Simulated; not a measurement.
# Mn2O5Sr3Br2, a composed functional: a self-consistent calculation at fixed positions

Program: an electronic-structure code (development build), plane waves with its own PAW datasets. The cell is a known structure type with other elements put in, at an estimated volume. It was generated, and needn't be a real material.

## Input

Lengths are in Å, energies in eV and positions fractional. Keys for the starting density, mixing and convergence are left out.

```yaml
crystal:
  lattice:
    - [0.0, 3.93044011, 0.0]
    - [3.93044011, 0.0, 0.0]
    - [1.96522055, 1.96522055, -12.62954025]
  atoms:
    - { symbol: Mn, position: [0.42647, 0.42647, 0.14706] }
    - { symbol: Mn, position: [0.57353, 0.57353, 0.85294] }
    - { symbol: O, position: [0.08382, 0.58382, 0.83236] }
    - { symbol: O, position: [0.58382, 0.08382, 0.83236] }
    - { symbol: O, position: [0.91618, 0.41618, 0.16764] }
    - { symbol: O, position: [0.41618, 0.91618, 0.16764] }
    - { symbol: Sr, position: [0.14647, 0.14647, 0.70706] }
    - { symbol: Sr, position: [0.85353, 0.85353, 0.29294] }
    - { symbol: Br, position: [0.29987, 0.29987, 0.40026] }
    - { symbol: Br, position: [0.70013, 0.70013, 0.59974] }
    - { symbol: Sr, position: [0.0, 0.0, 0.0] }
    - { symbol: O, position: [0.5, 0.5, 0.0] }
kpoints:
  mp_grid: { grid: [5, 5, 2], shift: [0.0, 0.0, 0.5] }
magnetization:
  spin_polarized: false
scf:
  occupations: { method: gaussian, width: 0.1116 }
  lower_state_search: "off"
hamiltonian:
  pseudopotentials: { kind: paw }
  xc: { exchange: { pbe: 0.6, slater: 0.4 }, correlation: pbe }
basis:
  ecutwfc: 420
```

## Result

- Free energy: -26463.6619 eV per cell, -2205.3052 eV per atom (its zero depends on the PAW datasets)
- Energy extrapolated to zero smearing: -26463.6219 eV per cell
- Valence electrons: 104
- k-points at the start of the run: 15
- Spin: not polarised

Electrons near each atom are the smooth valence density's integral over a sphere (radii in Å: Mn 1.40, O 0.95, Sr 1.40, Br 1.40). The spheres may overlap, only waves up to 11 Å⁻¹ are summed, and the values aren't ionic charges.

| Atom | Electrons |
|---|---|
| Mn 1 | 15.26 |
| Mn 2 | 15.26 |
| O 3 | 5.64 |
| O 4 | 5.64 |
| O 5 | 5.64 |
| O 6 | 5.64 |
| Sr 7 | 8.13 |
| Sr 8 | 8.13 |
| Br 9 | 6.12 |
| Br 10 | 6.12 |
| Sr 11 | 8.00 |
| O 12 | 5.67 |

Long-wave Fourier components of the smooth valence density, as its integral over the cell times exp(-iG·r), in electrons:

| h k l | d, Å | Re | Im |
|---|---|---|---|
| 0 0 1 | 12.630 | 28.8 | 0.00 |
| 0 0 2 | 6.315 | -15.6 | 0.00 |
| 0 0 3 | 4.210 | -20.0 | 0.00 |
| 0 1 1 | 3.884 | -15.3 | 0.00 |
| 1 0 1 | 3.884 | -15.3 | 0.00 |
| 0 1 0 | 3.884 | -15.3 | 0.00 |
| 1 0 0 | 3.884 | -15.3 | 0.00 |
| 0 1 2 | 3.562 | -7.77 | 0.00 |
| 1 0 2 | 3.562 | -7.77 | 0.00 |
| 0 1 -1 | 3.562 | -7.77 | 0.00 |
| 1 0 -1 | 3.562 | -7.77 | 0.00 |
| 0 0 4 | 3.157 | -17.8 | 0.00 |
| 0 1 3 | 3.102 | 7.08 | 0.00 |
| 0 1 -2 | 3.102 | 7.08 | 0.00 |

This state isn't known to be the ground state.
